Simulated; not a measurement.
# Zn2Ni2, PBE: a self-consistent calculation at fixed positions

Program: an electronic-structure code (development build), plane waves with its own PAW datasets. The cell is disordered. It was generated, and needn't be a real material.

## Input

Lengths are in Å, energies in eV and positions fractional. Keys for the starting density, mixing and convergence are left out.

```yaml
crystal:
  lattice:
    - [3.99682, 0.225192, -0.414057]
    - [0.147626, 3.413236, -0.478949]
    - [-0.223483, -0.186621, 3.834264]
  atoms:
    - { symbol: Zn, position: [0.438618, 0.940021, 0.046792] }
    - { symbol: Zn, position: [0.415646, 0.52206, 0.468837] }
    - { symbol: Ni, position: [0.917855, 0.826132, 0.677453] }
    - { symbol: Ni, position: [0.854876, 0.408707, 0.104872] }
kpoints:
  mp_grid: { grid: [5, 5, 5], shift: [0.5, 0.0, 0.0] }
magnetization:
  spin_polarized: false
scf:
  occupations: { method: fermi_dirac }
  lower_state_search: "off"
hamiltonian:
  pseudopotentials: { kind: paw }
  xc: pbe
basis:
  ecutwfc: 420
```

## Result

- Free energy: -18316.5929 eV per cell, -4579.1482 eV per atom (its zero depends on the PAW datasets)
- Energy extrapolated to zero smearing: -18316.5487 eV per cell
- Valence electrons: 60
- k-points at the start of the run: 63
- Spin: not polarised

Electrons near each atom are the smooth valence density's integral over a sphere (radii in Å: Zn 1.40, Ni 1.38). The spheres may overlap, only waves up to 11 Å⁻¹ are summed, and the values aren't ionic charges.

| Atom | Electrons |
|---|---|
| Zn 1 | 11.74 |
| Zn 2 | 11.74 |
| Ni 3 | 17.82 |
| Ni 4 | 17.84 |

Long-wave Fourier components of the smooth valence density, as its integral over the cell times exp(-iG·r), in electrons:

| h k l | d, Å | Re | Im |
|---|---|---|---|
| 1 0 0 | 3.957 | 5.37 | 11.1 |
| 0 0 1 | 3.736 | 5.01 | -0.29 |
| 0 1 0 | 3.376 | -6.02 | 9.51 |
| 1 0 -1 | 2.938 | 2.15 | -2.50 |
| 0 1 -1 | 2.755 | 17.3 | -20.4 |
| 1 1 0 | 2.682 | 0.01 | -2.41 |
| 1 0 1 | 2.538 | -0.11 | 14.5 |
| 1 1 -1 | 2.474 | 6.82 | -23.1 |
| 1 -1 0 | 2.468 | -2.87 | -6.16 |
| 0 1 1 | 2.312 | -9.12 | 2.26 |
| 1 -1 1 | 2.095 | -19.6 | 11.0 |
| 1 -1 -1 | 2.025 | -26.6 | -19.1 |
| 2 0 0 | 1.978 | 10.3 | 28.7 |
| 1 1 1 | 1.969 | -26.8 | -18.8 |

This state isn't known to be the ground state.
